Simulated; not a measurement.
# H2Tl4, PBE: a self-consistent calculation at fixed positions

Program: an electronic-structure code (development build), plane waves with its own PAW datasets. The cell is a known structure type with other elements put in, then strained and with its atoms displaced. It was generated, and needn't be a real material.

## Input

Lengths are in Å, energies in eV and positions fractional. Keys for the starting density, mixing and convergence are left out.

```yaml
crystal:
  lattice:
    - [5.74896, 0.020769, -0.018626]
    - [-2.856493, 4.926906, 0.003385]
    - [-0.024331, -0.008942, 7.5611]
  atoms:
    - { symbol: H, position: [0.331845, 0.672722, 0.264067] }
    - { symbol: H, position: [0.661429, 0.337569, 0.749072] }
    - { symbol: Tl, position: [0.009996, 0.994453, 0.005427] }
    - { symbol: Tl, position: [0.995516, 0.012549, 0.500214] }
    - { symbol: Tl, position: [0.669155, 0.32852, 0.255751] }
    - { symbol: Tl, position: [0.337179, 0.659509, 0.75767] }
kpoints:
  mp_grid: { grid: [4, 4, 3], shift: [0.5, 0.0, 0.5] }
magnetization:
  spin_polarized: false
scf:
  occupations: { method: fermi_dirac }
  lower_state_search: "off"
hamiltonian:
  pseudopotentials: { kind: paw }
  xc: pbe
basis:
  ecutwfc: 420
```

## Result

- Free energy: -45804.1947 eV per cell, -7634.0325 eV per atom (its zero depends on the PAW datasets)
- Energy extrapolated to zero smearing: -45804.1223 eV per cell
- Valence electrons: 54
- k-points at the start of the run: 24
- Spin: not polarised

Electrons near each atom are the smooth valence density's integral over a sphere (radii in Å: H 0.66, Tl 1.40). The spheres may overlap, only waves up to 11 Å⁻¹ are summed, and the values aren't ionic charges.

| Atom | Electrons |
|---|---|
| H 1 | 0.50 |
| H 2 | 0.50 |
| Tl 3 | 11.12 |
| Tl 4 | 11.12 |
| Tl 5 | 11.11 |
| Tl 6 | 11.11 |

Long-wave Fourier components of the smooth valence density, as its integral over the cell times exp(-iG·r), in electrons:

| h k l | d, Å | Re | Im |
|---|---|---|---|
| 0 0 1 | 7.561 | 0.03 | -0.38 |
| 1 0 0 | 4.984 | 8.90 | -0.17 |
| 1 -1 0 | 4.952 | 9.10 | 0.60 |
| 0 1 0 | 4.937 | 8.82 | -0.79 |
| 1 0 -1 | 4.174 | -14.0 | -0.77 |
| 1 -1 -1 | 4.151 | 14.1 | -1.94 |
| 1 0 1 | 4.148 | 13.9 | -2.05 |
| 0 1 -1 | 4.138 | 13.8 | 2.54 |
| 1 -1 1 | 4.135 | -14.0 | -0.55 |
| 0 1 1 | 4.130 | -13.8 | 0.68 |
| 0 0 2 | 3.780 | -1.86 | 0.98 |
| 1 0 -2 | 3.022 | 21.3 | 0.75 |
| 1 -1 -2 | 3.011 | 21.5 | 0.86 |
| 0 1 -2 | 3.005 | 21.6 | 1.09 |

This state isn't known to be the ground state.
